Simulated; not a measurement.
# Li2AgIn, PBE: a self-consistent calculation at fixed positions

Program: an electronic-structure code (development build), plane waves with its own PAW datasets. The cell is disordered. It was generated, and needn't be a real material.

## Input

Lengths are in Å, energies in eV and positions fractional. Keys for the starting density, mixing and convergence are left out.

```yaml
crystal:
  lattice:
    - [3.592947, -1.336015, -0.049673]
    - [2.678209, 3.39122, 0.102169]
    - [0.06081, -0.109389, 4.633117]
  atoms:
    - { symbol: Li, position: [0.079591, 0.466853, 0.321009] }
    - { symbol: Ag, position: [0.444363, 0.871064, 0.491607] }
    - { symbol: In, position: [0.03236, 0.981039, 0.992542] }
    - { symbol: Li, position: [0.395761, 0.382913, 0.825476] }
kpoints:
  mp_grid: { grid: [5, 5, 4], shift: [0.0, 0.0, 0.5] }
magnetization:
  spin_polarized: false
scf:
  occupations: { method: fermi_dirac }
  lower_state_search: "off"
hamiltonian:
  pseudopotentials: { kind: paw }
  xc: pbe
basis:
  ecutwfc: 420
```

## Result

- Free energy: -13597.5010 eV per cell, -3399.3753 eV per atom (its zero depends on the PAW datasets)
- Energy extrapolated to zero smearing: -13597.4799 eV per cell
- Valence electrons: 38
- k-points at the start of the run: 50
- Spin: not polarised

Electrons near each atom are the smooth valence density's integral over a sphere (radii in Å: Li 1.40, Ag 1.40, In 1.40). The spheres may overlap, only waves up to 11 Å⁻¹ are summed, and the values aren't ionic charges.

| Atom | Electrons |
|---|---|
| Li 1 | 2.87 |
| Ag 2 | 18.10 |
| In 3 | 11.54 |
| Li 4 | 2.91 |

Long-wave Fourier components of the smooth valence density, as the integral over the cell of the density times exp(-iG·r), in electrons:

| h k l | d, Å | Re | Im |
|---|---|---|---|
| 0 0 1 | 4.634 | -5.65 | -0.39 |
| 0 1 0 | 4.114 | 16.0 | 10.1 |
| 1 0 0 | 3.648 | -4.59 | -8.91 |
| 1 1 0 | 3.273 | 1.26 | -10.5 |
| 0 1 1 | 3.094 | 0.11 | -8.51 |
| 0 1 -1 | 3.059 | -2.31 | -9.06 |
| 1 0 1 | 2.872 | 17.3 | 0.87 |
| 1 0 -1 | 2.862 | 17.1 | 4.33 |
| 1 1 1 | 2.689 | 10.6 | 12.8 |
| 1 1 -1 | 2.658 | 13.6 | 8.17 |
| 1 -1 0 | 2.390 | -3.27 | 3.60 |
| 0 0 2 | 2.317 | 13.7 | 4.13 |
| 1 -1 -1 | 2.128 | 12.9 | -9.15 |
| 1 -1 1 | 2.120 | 15.4 | -3.03 |

This state isn't known to be the ground state.
